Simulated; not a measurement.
# Br4Cu4Se4Hg4, PBE: a self-consistent calculation at fixed positions

Program: an electronic-structure code (development build), plane waves with its own PAW datasets. The cell is a slab in vacuum. It was generated, and needn't be a real material.

## Input

Lengths are in Å, energies in eV and positions fractional. Keys for the starting density, mixing and convergence are left out.

```yaml
crystal:
  lattice:
    - [4.31583, 0.0, 0.0]
    - [-0.174111, 9.386532, 0.0]
    - [0.0, 0.0, 22.367154]
  atoms:
    - { symbol: Br, position: [0.987863, 0.462335, 0.025344] }
    - { symbol: Br, position: [0.023819, 0.588923, 0.270362] }
    - { symbol: Cu, position: [0.990433, 0.257971, 0.43407] }
    - { symbol: Cu, position: [0.966091, 0.212349, 0.119024] }
    - { symbol: Cu, position: [0.004007, 0.813945, 0.203812] }
    - { symbol: Cu, position: [0.032894, 0.830506, 0.34139] }
    - { symbol: Br, position: [0.038492, 0.042324, 0.027269] }
    - { symbol: Br, position: [0.937857, 0.012491, 0.26695] }
    - { symbol: Se, position: [0.476618, 0.785861, 0.395771] }
    - { symbol: Se, position: [0.510622, 0.747582, 0.158272] }
    - { symbol: Se, position: [0.513537, 0.239425, 0.153269] }
    - { symbol: Se, position: [0.534196, 0.28326, 0.370687] }
    - { symbol: Hg, position: [0.568282, 0.813068, 0.039573] }
    - { symbol: Hg, position: [0.448929, 0.230006, 0.266821] }
    - { symbol: Hg, position: [0.448048, 0.506095, 0.381455] }
    - { symbol: Hg, position: [0.465723, 0.480259, 0.135982] }
kpoints:
  mp_grid: { grid: [4, 2, 1], shift: [0.0, 0.5, 0.0] }
magnetization:
  spin_polarized: false
scf:
  occupations: { method: fermi_dirac }
  lower_state_search: "off"
hamiltonian:
  pseudopotentials: { kind: paw }
  xc: pbe
basis:
  ecutwfc: 420
```

## Result

- Free energy: -114762.4470 eV per cell, -7172.6529 eV per atom (its zero depends on the PAW datasets)
- Energy extrapolated to zero smearing: -114762.3720 eV per cell
- Valence electrons: 248
- k-points at the start of the run: 4
- Spin: not polarised

Electrons near each atom are the smooth valence density's integral over a sphere (radii in Å: Br 1.40, Cu 1.40, Se 1.40, Hg 1.40). The spheres may overlap, only waves up to 11 Å⁻¹ are summed, and the values aren't ionic charges.

| Atom | Electrons |
|---|---|
| Br 1 | 5.95 |
| Br 2 | 6.06 |
| Cu 3 | 18.09 |
| Cu 4 | 18.58 |
| Cu 5 | 18.48 |
| Cu 6 | 18.39 |
| Br 7 | 5.97 |
| Br 8 | 6.16 |
| Se 9 | 14.94 |
| Se 10 | 14.99 |
| Se 11 | 15.47 |
| Se 12 | 15.55 |
| Hg 13 | 18.37 |
| Hg 14 | 18.63 |
| Hg 15 | 18.80 |
| Hg 16 | 18.64 |

Long-wave Fourier components of the smooth valence density, as the integral over the cell of the density times exp(-iG·r), in electrons:

| h k l | d, Å | Re | Im |
|---|---|---|---|
| 0 0 1 | 22.367 | 13.5 | -171 |
| 0 0 2 | 11.184 | -21.0 | -2.45 |
| 0 1 0 | 9.386 | -6.66 | -6.25 |
| 0 1 1 | 8.655 | 4.91 | 15.1 |
| 0 1 -1 | 8.655 | 13.6 | 6.42 |
| 0 0 3 | 7.456 | 5.12 | -65.5 |
| 0 1 2 | 7.190 | -7.13 | -7.42 |
| 0 1 -2 | 7.190 | -2.90 | 1.78 |
| 0 1 3 | 5.838 | -4.15 | 41.1 |
| 0 1 -3 | 5.838 | 20.5 | -0.30 |
| 0 0 4 | 5.592 | -59.8 | 17.2 |
| 0 1 4 | 4.804 | 38.5 | -0.79 |
| 0 1 -4 | 4.804 | 22.3 | 24.2 |
| 0 2 0 | 4.693 | -82.9 | 34.3 |

This state isn't known to be the ground state.
